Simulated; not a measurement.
# SrIn2Au2Rb2MnF6, r2SCAN: a self-consistent calculation at fixed positions

Program: an electronic-structure code (development build), plane waves with its own PAW datasets. The cell is a stack of two films. It was generated, and needn't be a real material.

## Input

Lengths are in Å, energies in eV and positions fractional. Keys for the starting density, mixing and convergence are left out.

```yaml
crystal:
  lattice:
    - [6.049848, 0.015878, -0.033439]
    - [0.016037, 6.04515, 0.014555]
    - [-0.041655, 0.017951, 7.711716]
  atoms:
    - { symbol: Sr, position: [0.070164, 0.521065, 0.197405] }
    - { symbol: In, position: [0.571811, 0.693096, 0.106301] }
    - { symbol: In, position: [0.57597, 0.328914, 0.294711] }
    - { symbol: Au, position: [0.323261, 0.011614, 0.201852] }
    - { symbol: Au, position: [0.825821, 0.013102, 0.205221] }
    - { symbol: Rb, position: [0.84964, 0.731907, 0.799905] }
    - { symbol: Rb, position: [0.348879, 0.23292, 0.795821] }
    - { symbol: Mn, position: [0.847063, 0.23444, 0.555067] }
    - { symbol: F, position: [0.050557, 0.435607, 0.551451] }
    - { symbol: F, position: [0.637803, 0.43519, 0.555591] }
    - { symbol: F, position: [0.639387, 0.020681, 0.551788] }
    - { symbol: F, position: [0.049475, 0.023353, 0.554929] }
    - { symbol: F, position: [0.840544, 0.223477, 0.756798] }
    - { symbol: F, position: [0.343857, 0.729365, 0.842323] }
kpoints:
  mp_grid: { grid: [3, 3, 3], shift: [0.5, 0.5, 0.5] }
magnetization:
  spin_polarized: false
scf:
  occupations: { method: fermi_dirac }
  lower_state_search: "off"
hamiltonian:
  pseudopotentials: { kind: paw }
  xc: r2scan
total_charge: -1
basis:
  ecutwfc: 500
```

## Result

- Free energy: -56418.9951 eV per cell, -4029.9282 eV per atom (its zero depends on the PAW datasets)
- Energy extrapolated to zero smearing: -56418.7882 eV per cell
- Valence electrons: 150
- k-points at the start of the run: 14
- Spin: not polarised

Electrons near each atom are the smooth valence density's integral over a sphere (radii in Å: Sr 1.40, In 1.40, Au 1.40, Rb 1.40, Mn 1.40, F 0.96). The spheres may overlap, only waves up to 11 Å⁻¹ are summed, and the values aren't ionic charges.

| Atom | Electrons |
|---|---|
| Sr 1 | 8.07 |
| In 2 | 11.77 |
| In 3 | 11.86 |
| Au 4 | 17.98 |
| Au 5 | 17.98 |
| Rb 6 | 7.52 |
| Rb 7 | 7.48 |
| Mn 8 | 18.17 |
| F 9 | 6.82 |
| F 10 | 6.86 |
| F 11 | 6.79 |
| F 12 | 6.79 |
| F 13 | 6.97 |
| F 14 | 6.67 |

Long-wave Fourier components of the smooth valence density, as its integral over the cell times exp(-iG·r), in electrons:

| h k l | d, Å | Re | Im |
|---|---|---|---|
| 0 0 1 | 7.711 | -11.4 | -19.5 |
| 1 0 0 | 6.050 | -0.99 | 23.5 |
| 0 1 0 | 6.045 | 19.2 | -21.2 |
| 1 0 -1 | 4.785 | -13.3 | -29.1 |
| 0 1 1 | 4.769 | 5.97 | 16.0 |
| 0 1 -1 | 4.747 | -0.47 | 46.4 |
| 1 0 1 | 4.734 | -16.8 | -4.45 |
| 1 1 0 | 4.287 | 15.6 | -7.24 |
| 1 -1 0 | 4.265 | -9.96 | 8.65 |
| 0 0 2 | 3.856 | -23.3 | -34.0 |
| 1 1 -1 | 3.754 | -18.7 | -4.81 |
| 1 -1 -1 | 3.750 | 18.9 | 2.44 |
| 1 1 1 | 3.740 | -10.5 | 1.47 |
| 1 -1 1 | 3.715 | 5.79 | -3.91 |

This state isn't known to be the ground state.
